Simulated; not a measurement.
# H8Li2B2, PBE: a self-consistent calculation at fixed positions

Program: an electronic-structure code (development build), plane waves with its own PAW datasets. The cell is strained, with displaced atoms. It was generated, and needn't be a real material.

## Input

Lengths are in Å, energies in eV and positions fractional. Keys for the starting density, mixing and convergence are left out.

```yaml
crystal:
  lattice:
    - [-6.590698, -0.070544, -0.060954]
    - [-0.004017, -2.736813, 2.615102]
    - [0.054031, 2.618764, 2.496716]
  atoms:
    - { symbol: H, position: [0.757067, 0.201145, 0.75932] }
    - { symbol: H, position: [0.249552, 0.747453, 0.186096] }
    - { symbol: Li, position: [0.999297, 0.005185, 0.995503] }
    - { symbol: Li, position: [0.498289, 0.983796, 0.003045] }
    - { symbol: B, position: [0.739309, 0.001513, 0.482735] }
    - { symbol: B, position: [0.245002, 0.48321, 0.019049] }
    - { symbol: H, position: [0.909861, 0.818422, 0.456458] }
    - { symbol: H, position: [0.101055, 0.462743, 0.820089] }
    - { symbol: H, position: [0.596875, 0.811356, 0.470523] }
    - { symbol: H, position: [0.39555, 0.479771, 0.790385] }
    - { symbol: H, position: [0.754079, 0.241545, 0.264052] }
    - { symbol: H, position: [0.239996, 0.250402, 0.249118] }
kpoints:
  mp_grid: { grid: [3, 5, 5], shift: [0.5, 0.5, 0.0] }
magnetization:
  spin_polarized: false
scf:
  occupations: { method: fermi_dirac, width: 0.0516 }
  lower_state_search: "off"
hamiltonian:
  pseudopotentials: { kind: paw }
  xc: pbe
basis:
  ecutwfc: 420
```

## Result

- Free energy: -851.3459 eV per cell, -70.9455 eV per atom (its zero depends on the PAW datasets)
- Energy extrapolated to zero smearing: -851.3459 eV per cell
- Valence electrons: 20
- k-points at the start of the run: 38
- Spin: not polarised

Electrons near each atom are the smooth valence density's integral over a sphere (radii in Å: H 0.66, Li 1.40, B 1.15). The spheres may overlap, only waves up to 11 Å⁻¹ are summed, and the values aren't ionic charges.

| Atom | Electrons |
|---|---|
| H 1 | 0.78 |
| H 2 | 0.85 |
| Li 3 | 2.81 |
| Li 4 | 2.77 |
| B 5 | 3.57 |
| B 6 | 3.66 |
| H 7 | 0.72 |
| H 8 | 0.82 |
| H 9 | 0.81 |
| H 10 | 0.72 |
| H 11 | 0.77 |
| H 12 | 0.77 |

Long-wave Fourier components of the smooth valence density, as its integral over the cell times exp(-iG·r), in electrons:

| h k l | d, Å | Re | Im |
|---|---|---|---|
| 1 0 0 | 6.589 | 0.08 | -0.11 |
| 0 1 0 | 3.781 | 3.44 | -0.51 |
| 0 0 1 | 3.613 | 3.37 | -0.83 |
| 2 0 0 | 3.294 | -1.49 | -0.29 |
| 1 1 0 | 3.281 | 0.30 | 4.48 |
| 1 -1 0 | 3.278 | -0.52 | 5.27 |
| 1 0 -1 | 3.208 | 0.69 | -4.68 |
| 1 0 1 | 3.130 | -0.19 | -4.56 |
| 0 1 -1 | 2.675 | -0.21 | 0.17 |
| 0 1 1 | 2.554 | 0.78 | -1.98 |
| 1 1 -1 | 2.498 | 1.05 | -0.39 |
| 2 1 0 | 2.485 | 2.97 | 1.77 |
| 2 -1 0 | 2.483 | 3.07 | -1.72 |
| 2 0 -1 | 2.470 | 2.93 | -1.56 |

This state isn't known to be the ground state.
